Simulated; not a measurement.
# In12Ho4, PBE: a self-consistent calculation at fixed positions

Program: an electronic-structure code (development build), plane waves with its own PAW datasets. The cell is strained, with displaced atoms. It was generated, and needn't be a real material.

## Input

Lengths are in Å, energies in eV and positions fractional. Keys for the starting density, mixing and convergence are left out.

```yaml
crystal:
  lattice:
    - [4.550485, -0.069716, -4.548205]
    - [-0.007224, 9.376771, 0.132208]
    - [4.637648, 0.062492, 4.635368]
  atoms:
    - { symbol: In, position: [0.199758, 0.238712, 0.756111] }
    - { symbol: In, position: [0.27035, 0.711259, 0.752023] }
    - { symbol: In, position: [0.801053, 0.212403, 0.267288] }
    - { symbol: In, position: [0.767925, 0.780674, 0.167026] }
    - { symbol: In, position: [0.017158, 0.034034, 0.517103] }
    - { symbol: In, position: [0.025726, 0.478533, 0.511034] }
    - { symbol: In, position: [0.448952, 0.00721, 0.970619] }
    - { symbol: In, position: [0.485278, 0.506468, 0.028139] }
    - { symbol: In, position: [0.279, 0.266877, 0.198171] }
    - { symbol: In, position: [0.237722, 0.766797, 0.258395] }
    - { symbol: In, position: [0.819692, 0.26361, 0.771928] }
    - { symbol: In, position: [0.722963, 0.741688, 0.639308] }
    - { symbol: Ho, position: [0.992406, 0.025817, 0.024726] }
    - { symbol: Ho, position: [0.01936, 0.476068, 0.011366] }
    - { symbol: Ho, position: [0.490234, 0.022557, 0.541051] }
    - { symbol: Ho, position: [0.478538, 0.471707, 0.479965] }
kpoints:
  mp_grid: { grid: [3, 2, 3], shift: [0.5, 0.5, 0.0] }
magnetization:
  spin_polarized: false
scf:
  occupations: { method: fermi_dirac }
  lower_state_search: "off"
hamiltonian:
  pseudopotentials: { kind: paw }
  xc: pbe
basis:
  ecutwfc: 420
```

## Result

- Free energy: -112443.4892 eV per cell, -7027.7181 eV per atom (its zero depends on the PAW datasets)
- Energy extrapolated to zero smearing: -112442.1295 eV per cell
- Valence electrons: 240
- k-points at the start of the run: 9
- Spin: not polarised

Electrons near each atom are the smooth valence density's integral over a sphere (radii in Å: In 1.40, Ho 1.40). The spheres may overlap, only waves up to 11 Å⁻¹ are summed, and the values aren't ionic charges.

| Atom | Electrons |
|---|---|
| In 1 | 11.81 |
| In 2 | 11.47 |
| In 3 | 11.62 |
| In 4 | 11.45 |
| In 5 | 11.60 |
| In 6 | 11.55 |
| In 7 | 11.53 |
| In 8 | 11.54 |
| In 9 | 11.63 |
| In 10 | 11.41 |
| In 11 | 11.72 |
| In 12 | 11.42 |
| Ho 13 | 19.18 |
| Ho 14 | 19.09 |
| Ho 15 | 19.01 |
| Ho 16 | 19.01 |

Long-wave Fourier components of the smooth valence density, as its integral over the cell times exp(-iG·r), in electrons:

| h k l | d, Å | Re | Im |
|---|---|---|---|
| 0 1 0 | 9.374 | 1.34 | -17.0 |
| 0 0 1 | 6.556 | 2.61 | -0.29 |
| 1 0 0 | 6.433 | 9.11 | -13.7 |
| 0 1 1 | 5.421 | 2.95 | -0.51 |
| 1 -1 0 | 5.358 | 4.37 | 21.2 |
| 0 1 -1 | 5.325 | -1.16 | -4.55 |
| 1 1 0 | 5.252 | -0.60 | -6.45 |
| 0 2 0 | 4.687 | 26.9 | -4.48 |
| 1 0 1 | 4.593 | 31.2 | -6.30 |
| 1 0 -1 | 4.590 | 26.7 | -0.82 |
| 1 -1 -1 | 4.169 | 6.16 | 16.9 |
| 1 -1 1 | 4.128 | -2.76 | -6.13 |
| 1 1 1 | 4.122 | 12.5 | -16.2 |
| 1 1 -1 | 4.077 | -14.6 | 6.24 |

This state isn't known to be the ground state.
